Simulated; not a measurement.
# Ru2Sb4, PBE: a self-consistent calculation at fixed positions

Program: an electronic-structure code (development build), plane waves with its own PAW datasets. The cell is disordered. It was generated, and needn't be a real material.

## Input

Lengths are in Å, energies in eV and positions fractional. Keys for the starting density, mixing and convergence are left out.

```yaml
crystal:
  lattice:
    - [5.878499, 0.622434, -1.947179]
    - [-0.027862, 4.582679, 0.042187]
    - [0.304331, -0.065849, 5.062818]
  atoms:
    - { symbol: Ru, position: [0.043308, 0.799166, 0.115538] }
    - { symbol: Ru, position: [0.324653, 0.863234, 0.735175] }
    - { symbol: Sb, position: [0.396441, 0.335979, 0.124064] }
    - { symbol: Sb, position: [0.039865, 0.393914, 0.553741] }
    - { symbol: Sb, position: [0.633472, 0.360988, 0.711194] }
    - { symbol: Sb, position: [0.69157, 0.855137, 0.399577] }
kpoints:
  mp_grid: { grid: [3, 4, 4], shift: [0.5, 0.0, 0.0] }
magnetization:
  spin_polarized: false
scf:
  occupations: { method: fermi_dirac }
  lower_state_search: "off"
hamiltonian:
  pseudopotentials: { kind: paw }
  xc: pbe
basis:
  ecutwfc: 420
```

## Result

- Free energy: -37690.2672 eV per cell, -6281.7112 eV per atom (its zero depends on the PAW datasets)
- Energy extrapolated to zero smearing: -37690.1493 eV per cell
- Valence electrons: 92
- k-points at the start of the run: 26
- Spin: not polarised

Electrons near each atom are the smooth valence density's integral over a sphere (radii in Å: Ru 1.40, Sb 1.40). The spheres may overlap, only waves up to 11 Å⁻¹ are summed, and the values aren't ionic charges.

| Atom | Electrons |
|---|---|
| Ru 1 | 14.73 |
| Ru 2 | 14.87 |
| Sb 3 | 13.11 |
| Sb 4 | 13.08 |
| Sb 5 | 13.18 |
| Sb 6 | 13.14 |

Long-wave Fourier components of the smooth valence density, as its integral over the cell times exp(-iG·r), in electrons:

| h k l | d, Å | Re | Im |
|---|---|---|---|
| 1 0 0 | 5.989 | -3.75 | -5.73 |
| 0 0 1 | 4.901 | -6.66 | 4.43 |
| 0 1 0 | 4.563 | -3.18 | 5.00 |
| 1 0 -1 | 4.387 | -5.17 | -5.64 |
| 1 1 0 | 3.805 | 0.46 | 8.52 |
| 1 -1 0 | 3.476 | -3.37 | -10.6 |
| 1 0 1 | 3.389 | 0.71 | -19.6 |
| 0 1 1 | 3.374 | 8.67 | -1.56 |
| 0 1 -1 | 3.307 | -4.44 | 5.84 |
| 1 1 -1 | 3.245 | -8.21 | 2.79 |
| 1 -1 -1 | 3.086 | 4.49 | 1.10 |
| 2 0 0 | 2.994 | 5.12 | -7.67 |
| 2 0 -1 | 2.910 | 4.96 | 19.3 |
| 1 1 1 | 2.812 | 35.8 | 24.6 |

This state isn't known to be the ground state.
